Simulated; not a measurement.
# ScNi2In2, r2SCAN0: a self-consistent calculation at fixed positions

Program: an electronic-structure code (development build), plane waves with its own PAW datasets. The cell is a known structure type with other elements put in, at an estimated volume. It was generated, and needn't be a real material.

## Input

Lengths are in Å, energies in eV and positions fractional. Keys for the starting density, mixing and convergence are left out.

```yaml
crystal:
  lattice:
    - [0.0, 4.047621, 0.0]
    - [4.047621, 0.0, 0.0]
    - [2.02381, 2.02381, -5.168333]
  atoms:
    - { symbol: Sc, position: [0.0, 0.0, 0.0] }
    - { symbol: Ni, position: [0.75, 0.25, 0.5] }
    - { symbol: Ni, position: [0.25, 0.75, 0.5] }
    - { symbol: In, position: [0.375, 0.375, 0.25] }
    - { symbol: In, position: [0.625, 0.625, 0.75] }
kpoints:
  mp_grid: { grid: [3, 3, 2], shift: [0, 0, 0] }
magnetization:
  spin_polarized: false
scf:
  occupations: { method: fermi_dirac, width: 0.0438 }
hamiltonian:
  pseudopotentials: { kind: paw }
  xc: r2scan0
basis:
  ecutwfc: 500
```

## Result

The hybrid ran on the mesh above. Its free energy and density were then corrected to a 5×5×4 mesh, by adding the change that an r2SCAN run showed between the two meshes.

- Free energy: -25047.7198 eV per cell, -5009.5440 eV per atom (its zero depends on the PAW datasets)
- Valence electrons: 73
- k-points at the start of the run: 8
- Spin: not polarised

Electrons near each atom are the smooth valence density's integral over a sphere (radii in Å: Sc 1.40, Ni 1.38, In 1.40). The spheres may overlap, only waves up to 11 Å⁻¹ are summed, and the values aren't ionic charges.

| Atom | Electrons |
|---|---|
| Sc 1 | 9.20 |
| Ni 2 | 17.98 |
| Ni 3 | 17.98 |
| In 4 | 11.95 |
| In 5 | 11.95 |

Long-wave Fourier components of the smooth valence density, as its integral over the cell times exp(-iG·r), in electrons:

| h k l | d, Å | Re | Im |
|---|---|---|---|
| 0 0 1 | 5.168 | -24.0 | 0.00 |
| 0 1 1 | 3.769 | -5.41 | 0.00 |
| 0 1 0 | 3.769 | -5.41 | 0.00 |
| 1 0 0 | 3.769 | -5.41 | 0.00 |
| 1 0 1 | 3.769 | -5.41 | 0.00 |
| 1 1 1 | 2.862 | -6.42 | 0.00 |
| 1 -1 0 | 2.862 | -6.44 | 0.00 |
| 0 1 2 | 2.624 | 14.8 | 0.00 |
| 0 1 -1 | 2.624 | 14.8 | 0.00 |
| 1 0 2 | 2.624 | 14.8 | 0.00 |
| 1 0 -1 | 2.624 | 14.8 | 0.00 |
| 0 0 2 | 2.584 | 17.5 | 0.00 |
| 1 1 2 | 2.504 | 30.1 | 0.00 |
| 1 -1 1 | 2.504 | 30.0 | 0.00 |

This state isn't known to be the ground state.
